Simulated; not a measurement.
# Ge2Co4, r2SCAN: a self-consistent calculation at fixed positions

Program: an electronic-structure code (development build), plane waves with its own PAW datasets. The cell is a known structure type with other elements put in, at an estimated volume. It was generated, and needn't be a real material.

## Input

Lengths are in Å, energies in eV and positions fractional. Keys for the starting density, mixing and convergence are left out.

```yaml
crystal:
  lattice:
    - [0.0, 3.398348, 3.398348]
    - [3.398348, 0.0, 3.398348]
    - [3.398348, 3.398348, 0.0]
  atoms:
    - { symbol: Ge, position: [0.0, 0.0, 0.0] }
    - { symbol: Ge, position: [0.25, 0.25, 0.25] }
    - { symbol: Co, position: [0.625, 0.625, 0.625] }
    - { symbol: Co, position: [0.125, 0.625, 0.625] }
    - { symbol: Co, position: [0.625, 0.625, 0.125] }
    - { symbol: Co, position: [0.625, 0.125, 0.625] }
kpoints:
  mp_grid: { grid: [5, 5, 5], shift: [0.0, 0.0, 0.0] }
magnetization:
  spin_polarized: false
scf:
  occupations: { method: fermi_dirac }
  lower_state_search: "off"
hamiltonian:
  pseudopotentials: { kind: paw }
  xc: r2scan
basis:
  ecutwfc: 500
```

## Result

- Free energy: -29128.3865 eV per cell, -4854.7311 eV per atom (its zero depends on the PAW datasets)
- Energy extrapolated to zero smearing: -29128.1870 eV per cell
- Valence electrons: 96
- k-points at the start of the run: 10
- Spin: not polarised

Electrons near each atom are the smooth valence density's integral over a sphere (radii in Å: Ge 1.40, Co 1.39). The spheres may overlap, only waves up to 11 Å⁻¹ are summed, and the values aren't ionic charges.

| Atom | Electrons |
|---|---|
| Ge 1 | 12.86 |
| Ge 2 | 12.86 |
| Co 3 | 16.97 |
| Co 4 | 16.97 |
| Co 5 | 16.97 |
| Co 6 | 16.97 |

Long-wave Fourier components of the smooth valence density, as its integral over the cell times exp(-iG·r), in electrons:

| h k l | d, Å | Re | Im |
|---|---|---|---|
| 0 0 1 | 3.924 | -9.01 | 9.01 |
| 0 1 0 | 3.924 | -9.01 | 9.01 |
| 1 0 0 | 3.924 | -9.01 | 9.01 |
| 1 1 1 | 3.924 | -9.01 | -9.01 |
| 0 1 -1 | 2.403 | 16.7 | 0.00 |
| 1 0 -1 | 2.403 | 16.7 | 0.00 |
| 1 1 2 | 2.403 | 16.7 | 0.00 |
| 1 2 1 | 2.403 | 16.7 | 0.00 |
| 1 -1 0 | 2.403 | 16.7 | 0.00 |
| 2 1 1 | 2.403 | 16.7 | 0.00 |
| 0 1 2 | 2.049 | 21.2 | 21.2 |
| 0 2 1 | 2.049 | 21.2 | 21.2 |
| 1 0 2 | 2.049 | 21.2 | 21.2 |
| 1 1 -1 | 2.049 | 21.2 | -21.2 |

This state isn't known to be the ground state.
